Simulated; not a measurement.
# Fe2B2, HSE06: a self-consistent calculation at fixed positions

Program: an electronic-structure code (development build), plane waves with its own PAW datasets. The cell is a crystal's, with a point defect. It was generated, and needn't be a real material.

## Input

Lengths are in Å, energies in eV and positions fractional. Keys for the starting density, mixing and convergence are left out.

```yaml
crystal:
  lattice:
    - [-0.000446, 3.546114, -0.032316]
    - [3.528914, -0.000446, -0.054642]
    - [1.837159, 1.815963, -4.82553]
  atoms:
    - { symbol: Fe, position: [0.877949, 0.284, 0.474949], spin: -4.0 }
    - { symbol: Fe, position: [0.171447, 0.705851, 0.541364], spin: 4.0 }
    - { symbol: B, position: [0.323574, 0.338667, 0.226055] }
    - { symbol: B, position: [0.545106, 0.710993, 0.751232] }
kpoints:
  mp_grid: { grid: [5, 6, 4], shift: [0, 0, 0] }
magnetization:
  spin_polarized: true
scf:
  occupations: { method: gaussian, width: 0.0108 }
hamiltonian:
  pseudopotentials: { kind: paw }
  xc: hse06
basis:
  ecutwfc: 420
```

## Result

- Free energy: -9263.1891 eV per cell, -2315.7973 eV per atom (its zero depends on the PAW datasets)
- Energy extrapolated to zero smearing: -9263.1891 eV per cell
- Valence electrons: 38
- k-points at the start of the run: 62
- Spin: collinear
- Total spin moment of the cell: about 3.6 μB

Electrons near each atom are the smooth valence density's integral over a sphere (radii in Å: Fe 1.40, B 1.15). The spheres may overlap, only waves up to 11 Å⁻¹ are summed, and the values aren't ionic charges. The spin moments are the program's own, from other spheres that don't overlap.

| Atom | Electrons | Spin moment, μB |
|---|---|---|
| Fe 1 | 16.61 | 1.84 |
| Fe 2 | 16.24 | 2.46 |
| B 3 | 3.03 | -0.19 |
| B 4 | 2.57 | -0.28 |

Long-wave Fourier components of the smooth valence density, as its integral over the cell times exp(-iG·r), in electrons:

| h k l | d, Å | Re | Im |
|---|---|---|---|
| 0 0 1 | 4.780 | -26.6 | 1.40 |
| 1 0 1 | 3.344 | -12.1 | 1.07 |
| 0 1 1 | 3.343 | -2.01 | 0.26 |
| 1 0 0 | 3.305 | 12.4 | -3.22 |
| 0 1 0 | 3.277 | -6.87 | -0.03 |
| 1 -1 0 | 2.502 | -16.8 | 4.52 |
| 1 1 1 | 2.500 | -13.8 | 3.38 |
| 0 1 2 | 2.402 | 3.94 | -0.23 |
| 1 0 2 | 2.392 | 5.42 | -0.47 |
| 0 0 2 | 2.390 | 16.5 | -2.06 |
| 1 0 -1 | 2.349 | -13.7 | 2.00 |
| 0 1 -1 | 2.329 | 9.74 | 0.42 |
| 1 1 2 | 2.247 | 16.6 | -3.56 |
| 1 -1 -1 | 2.225 | 15.3 | -1.79 |

This state isn't known to be the ground state.
